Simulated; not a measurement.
# ClLuO4Bi2, a composed functional: a self-consistent calculation at fixed positions

Program: an electronic-structure code (development build), plane waves with its own PAW datasets. The cell is strained, with displaced atoms. It was generated, and needn't be a real material.

## Input

Lengths are in Å, energies in eV and positions fractional. Keys for the starting density, mixing and convergence are left out.

```yaml
crystal:
  lattice:
    - [3.756089, -0.006515, 0.062305]
    - [-0.006515, 3.70418, 0.037895]
    - [0.144322, 0.08778, 8.69297]
  atoms:
    - { symbol: Cl, position: [0.002226, 0.02622, 0.508493] }
    - { symbol: Lu, position: [0.994021, 0.013882, 0.003557] }
    - { symbol: O, position: [0.525378, 0.005057, 0.846781] }
    - { symbol: O, position: [0.993599, 0.510665, 0.83366] }
    - { symbol: O, position: [0.50877, 0.008787, 0.153373] }
    - { symbol: O, position: [0.004322, 0.508204, 0.155734] }
    - { symbol: Bi, position: [0.512466, 0.519238, 0.722758] }
    - { symbol: Bi, position: [0.483218, 0.500275, 0.28125] }
kpoints:
  mp_grid: { grid: [3, 3, 1], shift: [0, 0, 0] }
magnetization:
  spin_polarized: false
scf:
  occupations: { method: fermi_dirac }
hamiltonian:
  pseudopotentials: { kind: paw }
  xc: { exchange: pbesol, correlation: pbesol, exx: { coeff: 0.424 } }
basis:
  ecutwfc: 420
```

## Result

The hybrid ran on the mesh above. Its free energy and density were then corrected to a 5×5×2 mesh, by adding the change that a PBEsol run showed between the two meshes.

- Free energy: -42629.5981 eV per cell, -5328.6998 eV per atom (its zero depends on the PAW datasets)
- Valence electrons: 86
- k-points at the start of the run: 5
- Spin: not polarised

Electrons near each atom are the smooth valence density's integral over a sphere (radii in Å: Cl 1.28, Lu 1.40, O 0.95, Bi 1.40). The spheres may overlap, only waves up to 11 Å⁻¹ are summed, and the values aren't ionic charges.

| Atom | Electrons |
|---|---|
| Cl 1 | 6.25 |
| Lu 2 | 23.01 |
| O 3 | 5.83 |
| O 4 | 5.84 |
| O 5 | 5.83 |
| O 6 | 5.83 |
| Bi 7 | 12.94 |
| Bi 8 | 12.82 |

Long-wave Fourier components of the smooth valence density, as its integral over the cell times exp(-iG·r), in electrons:

| h k l | d, Å | Re | Im |
|---|---|---|---|
| 0 0 1 | 8.688 | 24.9 | 0.13 |
| 0 0 2 | 4.344 | -2.59 | -1.28 |
| 1 0 0 | 3.755 | 4.92 | 1.56 |
| 0 1 0 | 3.704 | 4.75 | -1.10 |
| 1 0 1 | 3.489 | 15.1 | 1.41 |
| 0 1 1 | 3.432 | 16.9 | -1.41 |
| 1 0 -1 | 3.405 | 19.5 | 1.47 |
| 0 1 -1 | 3.382 | 19.2 | -0.69 |
| 0 0 3 | 2.896 | 4.02 | -1.77 |
| 1 0 2 | 2.889 | 33.1 | -1.26 |
| 0 1 2 | 2.847 | 34.4 | -4.09 |
| 1 0 -2 | 2.795 | 32.5 | 1.96 |
| 0 1 -2 | 2.790 | 33.7 | -1.75 |
| 1 -1 0 | 2.642 | 15.5 | 3.43 |

This state isn't known to be the ground state.
